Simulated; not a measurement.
# B2CeCo2, r2SCAN +U with spin-orbit coupling: a self-consistent calculation at fixed positions

Program: an electronic-structure code (development build), plane waves with its own PAW datasets. The cell is a known structure type with other elements put in, at an estimated volume. It was generated, and needn't be a real material.

## Input

Lengths are in Å, energies in eV and positions fractional. Keys for the starting density, mixing and convergence are left out.

```yaml
crystal:
  lattice:
    - [0.0, 3.693127, 0.0]
    - [3.693127, 0.0, 0.0]
    - [1.846563, 1.846563, -4.771895]
  atoms:
    - { symbol: B, position: [0.375, 0.375, 0.25] }
    - { symbol: B, position: [0.625, 0.625, 0.75] }
    - { symbol: Ce, position: [0.0, 0.0, 0.0], spin: 1, spin_axis: [-0.45336, -0.77802, -0.43491] }
    - { symbol: Co, position: [0.75, 0.25, 0.5], spin: 3, spin_axis: [-0.45336, -0.77802, -0.43491] }
    - { symbol: Co, position: [0.25, 0.75, 0.5], spin: 3, spin_axis: [-0.45336, -0.77802, -0.43491] }
kpoints:
  mp_grid: { grid: [5, 5, 4], shift: [0.0, 0.0, 0.0] }
magnetization:
  noncollinear: true
  spin_orbit: true
scf:
  occupations: { method: fermi_dirac }
hamiltonian:
  pseudopotentials: { kind: paw_fr }
  xc: r2scan
  hubbard:
    projectors: all-electron-ortho-atomic
    sites: [{ species: Ce, l: f, u_eff: 7.37 }]
basis:
  ecutwfc: 500
```

## Result

- Free energy: -17148.6959 eV per cell, -3429.7392 eV per atom (its zero depends on the PAW datasets)
- Energy extrapolated to zero smearing: -17148.6564 eV per cell
- Valence electrons: 52
- k-points at the start of the run: 51
- Spin: spinor wavefunctions
- Total spin moment of the cell: about (-0.5, -0.8, -0.4) μB

Electrons near each atom are the smooth valence density's integral over a sphere (radii in Å: B 1.15, Ce 1.40, Co 1.39). The spheres may overlap, only waves up to 11 Å⁻¹ are summed, and the values aren't ionic charges. The spin moments are the program's own, under a smooth weight round each atom that overlaps its neighbours', so an atom can show some of a neighbour's spin and they needn't add up to the total.

| Atom | Electrons | Spin moment (x, y, z), μB |
|---|---|---|
| B 1 | 2.70 | 0.00, -0.01, 0.00 |
| B 2 | 2.70 | 0.00, -0.01, 0.00 |
| Ce 3 | 9.43 | -0.41, -0.71, -0.40 |
| Co 4 | 17.08 | 0.02, 0.03, 0.02 |
| Co 5 | 17.08 | 0.02, 0.03, 0.02 |

Eigenvalues of the Hubbard occupation matrices (spin and orbital together):

- Ce 3 4f: 0.01 0.01 0.01 0.01 0.01 0.01 0.01 0.01 0.01 0.01 0.01 0.01 0.01 0.99

Long-wave Fourier components of the smooth valence density, as its integral over the cell times exp(-iG·r), in electrons:

| h k l | d, Å | Re | Im |
|---|---|---|---|
| 0 0 1 | 4.772 | -22.0 | 0.00 |
| 0 1 0 | 3.444 | 3.31 | 0.00 |
| 1 0 0 | 3.444 | 3.31 | 0.00 |
| 0 1 1 | 3.444 | 3.31 | 0.00 |
| 1 0 1 | 3.444 | 3.31 | 0.00 |
| 1 -1 0 | 2.611 | -17.7 | 0.00 |
| 1 1 1 | 2.611 | -17.7 | 0.00 |
| 0 1 -1 | 2.410 | 4.12 | 0.00 |
| 1 0 -1 | 2.410 | 4.12 | 0.00 |
| 0 1 2 | 2.410 | 4.12 | 0.00 |
| 1 0 2 | 2.410 | 4.12 | 0.00 |
| 0 0 2 | 2.386 | 22.9 | 0.00 |
| 1 1 0 | 2.291 | 23.8 | 0.00 |
| 1 -1 1 | 2.291 | 23.8 | 0.00 |

This state isn't known to be the ground state. An open f shell has many self-consistent states, and a run often ends in a higher one.
